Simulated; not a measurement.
# SrGaHSn, HSE06: a self-consistent calculation at fixed positions

Program: an electronic-structure code (development build), plane waves with its own PAW datasets. The cell is a known structure type with other elements put in, then strained and with its atoms displaced. It was generated, and needn't be a real material.

## Input

Lengths are in Å, energies in eV and positions fractional. Keys for the starting density, mixing and convergence are left out.

```yaml
crystal:
  lattice:
    - [2.137987, 4.027477, 0.051011]
    - [-2.116622, 4.015142, 0.040644]
    - [0.012383, 0.063207, 5.493529]
  atoms:
    - { symbol: Sr, position: [0.956019, 0.007364, 0.017444] }
    - { symbol: Ga, position: [0.694409, 0.634743, 0.55535] }
    - { symbol: H, position: [0.593648, 0.712638, 0.852318] }
    - { symbol: Sn, position: [0.330444, 0.29996, 0.460233] }
kpoints:
  mp_grid: { grid: [3, 3, 2], shift: [0, 0, 0] }
magnetization:
  spin_polarized: false
scf:
  occupations: { method: methfessel_paxton, width: 0.0343 }
hamiltonian:
  pseudopotentials: { kind: paw }
  xc: hse06
basis:
  ecutwfc: 420
```

## Result

The hybrid ran on the mesh above. Its free energy and density were then corrected to a 5×5×4 mesh, by adding the change that a PBE run showed between the two meshes.

- Free energy: -13375.9445 eV per cell, -3343.9861 eV per atom (its zero depends on the PAW datasets)
- Valence electrons: 38
- k-points at the start of the run: 10
- Spin: not polarised

Electrons near each atom are the smooth valence density's integral over a sphere (radii in Å: Sr 1.40, Ga 1.40, H 0.66, Sn 1.40). The spheres may overlap, only waves up to 11 Å⁻¹ are summed, and the values aren't ionic charges.

| Atom | Electrons |
|---|---|
| Sr 1 | 7.95 |
| Ga 2 | 12.24 |
| H 3 | 0.67 |
| Sn 4 | 12.45 |

Long-wave Fourier components of the smooth valence density, as its integral over the cell times exp(-iG·r), in electrons:

| h k l | d, Å | Re | Im |
|---|---|---|---|
| 0 0 1 | 5.492 | -14.1 | 0.89 |
| 1 1 0 | 4.021 | -6.31 | -1.10 |
| 1 0 0 | 3.769 | -3.40 | 2.98 |
| 0 1 0 | 3.752 | -4.22 | -1.17 |
| 1 1 1 | 3.280 | 20.0 | 1.56 |
| 1 1 -1 | 3.209 | 9.44 | 3.12 |
| 1 0 1 | 3.129 | 6.13 | -0.54 |
| 0 1 1 | 3.108 | 7.93 | -0.64 |
| 0 1 -1 | 3.089 | 17.8 | 3.51 |
| 1 0 -1 | 3.087 | 16.0 | 1.49 |
| 0 0 2 | 2.746 | 17.0 | -2.20 |
| 1 1 2 | 2.292 | -9.23 | -0.92 |
| 2 1 0 | 2.273 | 16.6 | 2.17 |
| 1 2 0 | 2.262 | 16.4 | 4.76 |

This state isn't known to be the ground state.
